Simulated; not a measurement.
# Au4Rb4O4, PBE: a self-consistent calculation at fixed positions

Program: an electronic-structure code (development build), plane waves with its own PAW datasets. The cell is disordered. It was generated, and needn't be a real material.

## Input

Lengths are in Å, energies in eV and positions fractional. Keys for the starting density, mixing and convergence are left out.

```yaml
crystal:
  lattice:
    - [7.727268, -0.064921, -0.645498]
    - [-0.219307, 6.040712, 0.188951]
    - [-0.944446, -0.42781, 6.569771]
  atoms:
    - { symbol: Au, position: [0.381396, 0.450016, 0.279155] }
    - { symbol: Au, position: [0.781238, 0.37321, 0.136839] }
    - { symbol: Au, position: [0.026609, 0.185117, 0.736868] }
    - { symbol: Au, position: [0.322668, 0.195609, 0.595992] }
    - { symbol: Rb, position: [0.395962, 0.786243, 0.910374] }
    - { symbol: Rb, position: [0.054577, 0.979885, 0.184553] }
    - { symbol: Rb, position: [0.636238, 0.028274, 0.40538] }
    - { symbol: Rb, position: [0.748458, 0.551586, 0.696743] }
    - { symbol: O, position: [0.596148, 0.15776, 0.810158] }
    - { symbol: O, position: [0.048258, 0.817132, 0.719543] }
    - { symbol: O, position: [0.245884, 0.604461, 0.517495] }
    - { symbol: O, position: [0.361671, 0.32546, 0.944936] }
kpoints:
  mp_grid: { grid: [3, 3, 3], shift: [0.0, 0.5, 0.5] }
magnetization:
  spin_polarized: false
scf:
  occupations: { method: fermi_dirac }
  lower_state_search: "off"
hamiltonian:
  pseudopotentials: { kind: paw }
  xc: pbe
basis:
  ecutwfc: 420
```

## Result

- Free energy: -67926.1060 eV per cell, -5660.5088 eV per atom (its zero depends on the PAW datasets)
- Energy extrapolated to zero smearing: -67925.9393 eV per cell
- Valence electrons: 136
- k-points at the start of the run: 14
- Spin: not polarised

Electrons near each atom are the smooth valence density's integral over a sphere (radii in Å: Au 1.40, Rb 1.40, O 0.95). The spheres may overlap, only waves up to 11 Å⁻¹ are summed, and the values aren't ionic charges.

| Atom | Electrons |
|---|---|
| Au 1 | 17.68 |
| Au 2 | 17.68 |
| Au 3 | 17.67 |
| Au 4 | 17.72 |
| Rb 5 | 7.51 |
| Rb 6 | 7.47 |
| Rb 7 | 7.50 |
| Rb 8 | 7.50 |
| O 9 | 5.37 |
| O 10 | 5.37 |
| O 11 | 5.31 |
| O 12 | 5.35 |

Long-wave Fourier components of the smooth valence density, as the integral over the cell of the density times exp(-iG·r), in electrons:

| h k l | d, Å | Re | Im |
|---|---|---|---|
| 1 0 0 | 7.548 | -6.66 | -15.8 |
| 0 0 1 | 6.478 | -6.03 | 10.6 |
| 0 1 0 | 6.036 | -8.21 | -40.5 |
| 1 0 -1 | 5.574 | -5.37 | 2.19 |
| 1 -1 0 | 4.845 | 15.5 | -5.56 |
| 1 1 0 | 4.593 | 13.1 | -1.18 |
| 0 1 -1 | 4.507 | -10.5 | -19.3 |
| 1 0 1 | 4.446 | 12.6 | 29.9 |
| 0 1 1 | 4.331 | -1.17 | 22.7 |
| 1 -1 -1 | 4.108 | -15.1 | -7.21 |
| 1 1 -1 | 4.082 | 2.27 | 2.51 |
| 2 0 0 | 3.774 | -7.46 | 19.0 |
| 1 -1 1 | 3.686 | -8.03 | 1.79 |
| 2 0 -1 | 3.636 | -6.18 | -10.5 |

This state isn't known to be the ground state.
